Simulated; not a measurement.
# Re4Si4, a composed functional: a self-consistent calculation at fixed positions

Program: an electronic-structure code (development build), plane waves with its own PAW datasets. The cell is strained, with displaced atoms. It was generated, and needn't be a real material.

## Input

Lengths are in Å, energies in eV and positions fractional. Keys for the starting density, mixing and convergence are left out.

```yaml
crystal:
  lattice:
    - [4.831651, -0.002373, -0.000119]
    - [-0.002373, 4.827135, -0.002041]
    - [-0.000119, -0.002041, 4.82696]
  atoms:
    - { symbol: Re, position: [0.136404, 0.134745, 0.163763] }
    - { symbol: Re, position: [0.373918, 0.848505, 0.619871] }
    - { symbol: Re, position: [0.643552, 0.359922, 0.866126] }
    - { symbol: Re, position: [0.870966, 0.639269, 0.377175] }
    - { symbol: Si, position: [0.845904, 0.855257, 0.837821] }
    - { symbol: Si, position: [0.670473, 0.173954, 0.353539] }
    - { symbol: Si, position: [0.355653, 0.657329, 0.155973] }
    - { symbol: Si, position: [0.173594, 0.33854, 0.667248] }
kpoints:
  mp_grid: { grid: [4, 4, 4], shift: [0.5, 0.5, 0.5] }
magnetization:
  spin_polarized: false
scf:
  occupations: { method: fermi_dirac }
  lower_state_search: "off"
hamiltonian:
  pseudopotentials: { kind: paw }
  xc: { exchange: r2scan, correlation: pbe }
basis:
  ecutwfc: 500
```

## Result

- Free energy: -46072.7344 eV per cell, -5759.0918 eV per atom (its zero depends on the PAW datasets)
- Energy extrapolated to zero smearing: -46072.6432 eV per cell
- Valence electrons: 76
- k-points at the start of the run: 32
- Spin: not polarised

Electrons near each atom are the smooth valence density's integral over a sphere (radii in Å: Re 1.40, Si 1.40). The spheres may overlap, only waves up to 11 Å⁻¹ are summed, and the values aren't ionic charges.

| Atom | Electrons |
|---|---|
| Re 1 | 13.88 |
| Re 2 | 13.92 |
| Re 3 | 13.91 |
| Re 4 | 13.91 |
| Si 5 | 3.87 |
| Si 6 | 4.01 |
| Si 7 | 3.92 |
| Si 8 | 3.90 |

Long-wave Fourier components of the smooth valence density, as the integral over the cell of the density times exp(-iG·r), in electrons:

| h k l | d, Å | Re | Im |
|---|---|---|---|
| 1 0 0 | 4.832 | 0.07 | 0.57 |
| 0 1 0 | 4.827 | -0.43 | 0.44 |
| 0 0 1 | 4.827 | -3.18 | -1.25 |
| 1 -1 0 | 3.417 | -0.50 | -14.4 |
| 1 0 -1 | 3.415 | 1.58 | 17.1 |
| 1 0 1 | 3.415 | -2.63 | -14.9 |
| 0 1 -1 | 3.415 | 0.32 | -14.8 |
| 1 1 0 | 3.413 | 0.80 | -15.5 |
| 0 1 1 | 3.412 | -1.21 | -18.1 |
| 1 -1 1 | 2.789 | 7.74 | -11.7 |
| 1 -1 -1 | 2.788 | 8.96 | 11.0 |
| 1 1 -1 | 2.788 | 10.7 | -9.53 |
| 1 1 1 | 2.786 | 8.37 | 11.6 |
| 2 0 0 | 2.416 | -3.40 | 0.36 |

This state isn't known to be the ground state.
